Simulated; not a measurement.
# Ni4W, PBE: a self-consistent calculation at fixed positions

Program: an electronic-structure code (development build), plane waves with its own PAW datasets. The cell matches entry 1523560 of the Crystallography Open Database, at 1.041 times its volume per atom.

## Input

Lengths are in Å, energies in eV and positions fractional. Keys for the starting density, mixing and convergence are left out.

```yaml
crystal:
  lattice:
    - [0.0, 0.0, 3.601004]
    - [2.903709, -2.903709, 1.800502]
    - [2.903709, 2.903709, -1.800502]
  atoms:
    - { symbol: Ni, position: [0.4, 0.8, 0.6] }
    - { symbol: Ni, position: [0.2, 0.4, 0.8] }
    - { symbol: Ni, position: [0.6, 0.2, 0.4] }
    - { symbol: Ni, position: [0.8, 0.6, 0.2] }
    - { symbol: W, position: [0.0, 0.0, 0.0] }
kpoints:
  mp_grid: { grid: [6, 5, 5], shift: [0.5, 0.5, 0.5] }
magnetization:
  spin_polarized: false
scf:
  occupations: { method: fermi_dirac }
  lower_state_search: "off"
hamiltonian:
  pseudopotentials: { kind: paw }
  xc: pbe
basis:
  ecutwfc: 420
```

## Result

- Free energy: -33744.3054 eV per cell, -6748.8611 eV per atom (its zero depends on the PAW datasets)
- Energy extrapolated to zero smearing: -33744.2235 eV per cell
- Valence electrons: 86
- k-points at the start of the run: 75
- Spin: not polarised

Electrons near each atom are the smooth valence density's integral over a sphere (radii in Å: Ni 1.38, W 1.40). The spheres may overlap, only waves up to 11 Å⁻¹ are summed, and the values aren't ionic charges.

| Atom | Electrons |
|---|---|
| Ni 1 | 17.95 |
| Ni 2 | 17.95 |
| Ni 3 | 17.95 |
| Ni 4 | 17.95 |
| W 5 | 12.55 |

Long-wave Fourier components of the smooth valence density, as its integral over the cell times exp(-iG·r), in electrons:

| h k l | d, Å | Re | Im |
|---|---|---|---|
| 0 0 1 | 4.106 | -5.66 | 0.00 |
| 0 1 0 | 4.106 | -5.66 | 0.00 |
| 1 0 0 | 3.060 | -6.32 | 0.00 |
| 1 0 -1 | 3.060 | -6.32 | 0.00 |
| 1 1 0 | 3.060 | -6.32 | 0.00 |
| 1 1 -1 | 3.060 | -6.32 | 0.00 |
| 0 1 1 | 2.904 | -6.44 | 0.00 |
| 0 1 -1 | 2.904 | -6.44 | 0.00 |
| 1 0 1 | 2.107 | 47.8 | 0.00 |
| 1 1 1 | 2.107 | -6.61 | 0.00 |
| 1 -1 0 | 2.107 | -6.61 | 0.00 |
| 1 -1 -1 | 2.107 | 47.8 | 0.00 |
| 1 0 -2 | 2.107 | -6.61 | 0.00 |
| 1 1 -2 | 2.107 | 47.8 | 0.00 |

This state isn't known to be the ground state.
